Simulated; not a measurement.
# S7P2Hg2, r2SCAN: a self-consistent calculation at fixed positions

Program: an electronic-structure code (development build), plane waves with its own PAW datasets. The cell is strained, with displaced atoms. It was generated, and needn't be a real material.

## Input

Lengths are in Å, energies in eV and positions fractional. Keys for the starting density, mixing and convergence are left out.

```yaml
crystal:
  lattice:
    - [-0.258465, 5.778736, -0.076104]
    - [5.561307, -3.130823, 0.09917]
    - [1.851153, 0.016905, -8.057097]
  atoms:
    - { symbol: S, position: [0.777888, 0.056291, 0.769705] }
    - { symbol: S, position: [0.726526, 0.932752, 0.238209] }
    - { symbol: S, position: [0.619667, 0.50558, 0.640052] }
    - { symbol: S, position: [0.12176, 0.489413, 0.354697] }
    - { symbol: P, position: [0.927834, 0.838287, 0.7069] }
    - { symbol: P, position: [0.091151, 0.179089, 0.291979] }
    - { symbol: Hg, position: [0.21279, 0.414565, 0.808066] }
    - { symbol: Hg, position: [0.811324, 0.59453, 0.195035] }
    - { symbol: S, position: [0.113997, 0.743716, 0.898656] }
    - { symbol: S, position: [0.359516, 0.262877, 0.108831] }
    - { symbol: S, position: [0.214036, 0.993163, 0.490071] }
kpoints:
  mp_grid: { grid: [4, 4, 3], shift: [0.0, 0.5, 0.5] }
magnetization:
  spin_polarized: false
scf:
  occupations: { method: fermi_dirac, width: 0.0654 }
  lower_state_search: "off"
hamiltonian:
  pseudopotentials: { kind: paw }
  xc: r2scan
basis:
  ecutwfc: 500
```

## Result

- Free energy: -35516.8454 eV per cell, -3228.8041 eV per atom (its zero depends on the PAW datasets)
- Energy extrapolated to zero smearing: -35516.8454 eV per cell
- Valence electrons: 92
- k-points at the start of the run: 24
- Spin: not polarised

Electrons near each atom are the smooth valence density's integral over a sphere (radii in Å: S 1.32, P 1.39, Hg 1.40). The spheres may overlap, only waves up to 11 Å⁻¹ are summed, and the values aren't ionic charges.

| Atom | Electrons |
|---|---|
| S 1 | 5.36 |
| S 2 | 5.51 |
| S 3 | 5.39 |
| S 4 | 5.41 |
| P 5 | 5.22 |
| P 6 | 5.70 |
| Hg 7 | 18.60 |
| Hg 8 | 18.56 |
| S 9 | 5.37 |
| S 10 | 5.57 |
| S 11 | 5.43 |

Long-wave Fourier components of the smooth valence density, as the integral over the cell of the density times exp(-iG·r), in electrons:

| h k l | d, Å | Re | Im |
|---|---|---|---|
| 0 0 1 | 8.076 | 8.11 | -0.82 |
| 0 1 0 | 5.291 | -21.8 | 0.96 |
| 1 -1 0 | 5.267 | 16.5 | -1.43 |
| 0 1 1 | 4.936 | -0.17 | 0.03 |
| 1 0 0 | 4.874 | 17.0 | -2.81 |
| 1 -1 -1 | 4.592 | 22.1 | 0.38 |
| 1 0 1 | 4.412 | 22.0 | -2.40 |
| 1 -1 1 | 4.251 | -20.0 | 0.68 |
| 0 1 -1 | 4.046 | -16.8 | 0.24 |
| 0 0 2 | 4.038 | -30.9 | 1.09 |
| 1 0 -1 | 3.969 | -17.9 | 1.42 |
| 0 1 2 | 3.603 | 21.1 | -0.15 |
| 1 -1 -2 | 3.343 | 13.9 | -1.33 |
| 1 0 2 | 3.309 | 12.9 | -1.80 |

This state isn't known to be the ground state.
